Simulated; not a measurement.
# PbGeS4Li2, PBE: a self-consistent calculation at fixed positions

Program: an electronic-structure code (development build), plane waves with its own PAW datasets. The cell is strained, with displaced atoms. It was generated, and needn't be a real material.

## Input

Lengths are in Å, energies in eV and positions fractional. Keys for the starting density, mixing and convergence are left out.

```yaml
crystal:
  lattice:
    - [-3.288313, 3.374895, 3.891486]
    - [3.226905, -3.293769, 3.771689]
    - [3.289719, 3.295175, -3.823302]
  atoms:
    - { symbol: Pb, position: [0.019744, 0.014712, 0.998175] }
    - { symbol: Ge, position: [0.52301, 0.501855, 0.006249] }
    - { symbol: S, position: [0.428617, 0.445262, 0.581297] }
    - { symbol: S, position: [0.5125, 0.105872, 0.97338] }
    - { symbol: S, position: [0.820871, 0.868322, 0.375789] }
    - { symbol: S, position: [0.165501, 0.553677, 0.015558] }
    - { symbol: Li, position: [0.758613, 0.25051, 0.489689] }
    - { symbol: Li, position: [0.258483, 0.73631, 0.488707] }
kpoints:
  mp_grid: { grid: [4, 4, 4], shift: [0.5, 0.5, 0.5] }
magnetization:
  spin_polarized: false
scf:
  occupations: { method: fermi_dirac }
  lower_state_search: "off"
hamiltonian:
  pseudopotentials: { kind: paw }
  xc: pbe
basis:
  ecutwfc: 420
```

## Result

- Free energy: -20224.9845 eV per cell, -2528.1231 eV per atom (its zero depends on the PAW datasets)
- Energy extrapolated to zero smearing: -20224.9845 eV per cell
- Valence electrons: 58
- k-points at the start of the run: 32
- Spin: not polarised

Electrons near each atom are the smooth valence density's integral over a sphere (radii in Å: Pb 1.40, Ge 1.40, S 1.32, Li 1.40). The spheres may overlap, only waves up to 11 Å⁻¹ are summed, and the values aren't ionic charges.

| Atom | Electrons |
|---|---|
| Pb 1 | 11.79 |
| Ge 2 | 13.44 |
| S 3 | 5.36 |
| S 4 | 5.34 |
| S 5 | 5.49 |
| S 6 | 5.35 |
| Li 7 | 2.81 |
| Li 8 | 2.91 |

Long-wave Fourier components of the smooth valence density, as its integral over the cell times exp(-iG·r), in electrons:

| h k l | d, Å | Re | Im |
|---|---|---|---|
| 1 0 0 | 5.083 | -5.50 | -1.10 |
| 1 0 -1 | 5.003 | -4.49 | -0.59 |
| 0 1 -1 | 4.979 | -3.92 | -0.50 |
| 0 1 0 | 4.925 | -3.28 | -0.32 |
| 0 0 1 | 4.662 | 19.0 | -1.28 |
| 1 -1 0 | 4.659 | 18.8 | 0.74 |
| 1 1 -1 | 3.831 | 9.65 | -3.44 |
| 1 -1 1 | 3.334 | 13.2 | -3.39 |
| 1 -1 -1 | 3.258 | 11.3 | -1.76 |
| 2 0 -1 | 2.997 | 20.9 | -13.4 |
| 1 1 0 | 2.964 | 18.7 | 5.55 |
| 1 1 -2 | 2.955 | 19.8 | 5.18 |
| 0 2 -1 | 2.922 | 20.0 | -9.45 |
| 2 -1 0 | 2.792 | -1.06 | 6.04 |

This state isn't known to be the ground state.
